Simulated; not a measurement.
# Hf2Si2Se2, r2SCAN: a self-consistent calculation at fixed positions

Program: an electronic-structure code (development build), plane waves with its own PAW datasets. The cell is a slab in vacuum. It was generated, and needn't be a real material.

## Input

Lengths are in Å, energies in eV and positions fractional. Keys for the starting density, mixing and convergence are left out.

```yaml
crystal:
  lattice:
    - [9.198499, 0.0, 0.0]
    - [-1.470093, -4.988029, 0.0]
    - [0.0, 0.0, 18.27522774]
  atoms:
    - { symbol: Hf, position: [0.30542, 0.142897, 0.53488952] }
    - { symbol: Hf, position: [0.762474, 0.818135, 0.46511048] }
    - { symbol: Si, position: [0.054272, 0.743431, 0.52371962] }
    - { symbol: Si, position: [0.051729, 0.287961, 0.50670516] }
    - { symbol: Se, position: [0.6255, 0.316217, 0.46769266] }
    - { symbol: Se, position: [0.437102, 0.702077, 0.51500395] }
kpoints:
  mp_grid: { grid: [2, 4, 1], shift: [0.5, 0.0, 0.0] }
magnetization:
  spin_polarized: false
scf:
  occupations: { method: fermi_dirac }
  lower_state_search: "off"
hamiltonian:
  pseudopotentials: { kind: paw }
  xc: r2scan
efield:
  axis: 3
  dipole_correction: true
basis:
  ecutwfc: 500
```

## Result

- Free energy: -43696.9208 eV per cell, -7282.8201 eV per atom (its zero depends on the PAW datasets)
- Energy extrapolated to zero smearing: -43696.8690 eV per cell
- Valence electrons: 92
- k-points at the start of the run: 4
- Spin: not polarised

Electrons near each atom are the smooth valence density's integral over a sphere (radii in Å: Hf 1.40, Si 1.40, Se 1.40). The spheres may overlap, only waves up to 11 Å⁻¹ are summed, and the values aren't ionic charges.

| Atom | Electrons |
|---|---|
| Hf 1 | 23.68 |
| Hf 2 | 23.58 |
| Si 3 | 3.14 |
| Si 4 | 3.08 |
| Se 5 | 15.03 |
| Se 6 | 14.97 |

Long-wave Fourier components of the smooth valence density, as the integral over the cell of the density times exp(-iG·r), in electrons:

| h k l | d, Å | Re | Im |
|---|---|---|---|
| 0 0 1 | 18.275 | -89.0 | -0.96 |
| 0 0 2 | 9.138 | 80.5 | 1.83 |
| 1 0 0 | 8.823 | -24.5 | 4.02 |
| 1 0 1 | 7.946 | 36.9 | -4.46 |
| 1 0 -1 | 7.946 | 11.2 | -3.15 |
| 1 0 2 | 6.347 | -46.8 | 4.58 |
| 1 0 -2 | 6.347 | 1.83 | 1.82 |
| 0 0 3 | 6.092 | -68.0 | -2.54 |
| 1 0 3 | 5.013 | 53.4 | -4.48 |
| 1 0 -3 | 5.013 | -13.2 | -0.11 |
| 1 -1 0 | 4.988 | 24.6 | -10.0 |
| 0 1 0 | 4.988 | 12.1 | 3.42 |
| 1 -1 1 | 4.812 | -22.0 | 8.31 |
| 1 -1 -1 | 4.812 | -25.6 | 10.6 |

This state isn't known to be the ground state.
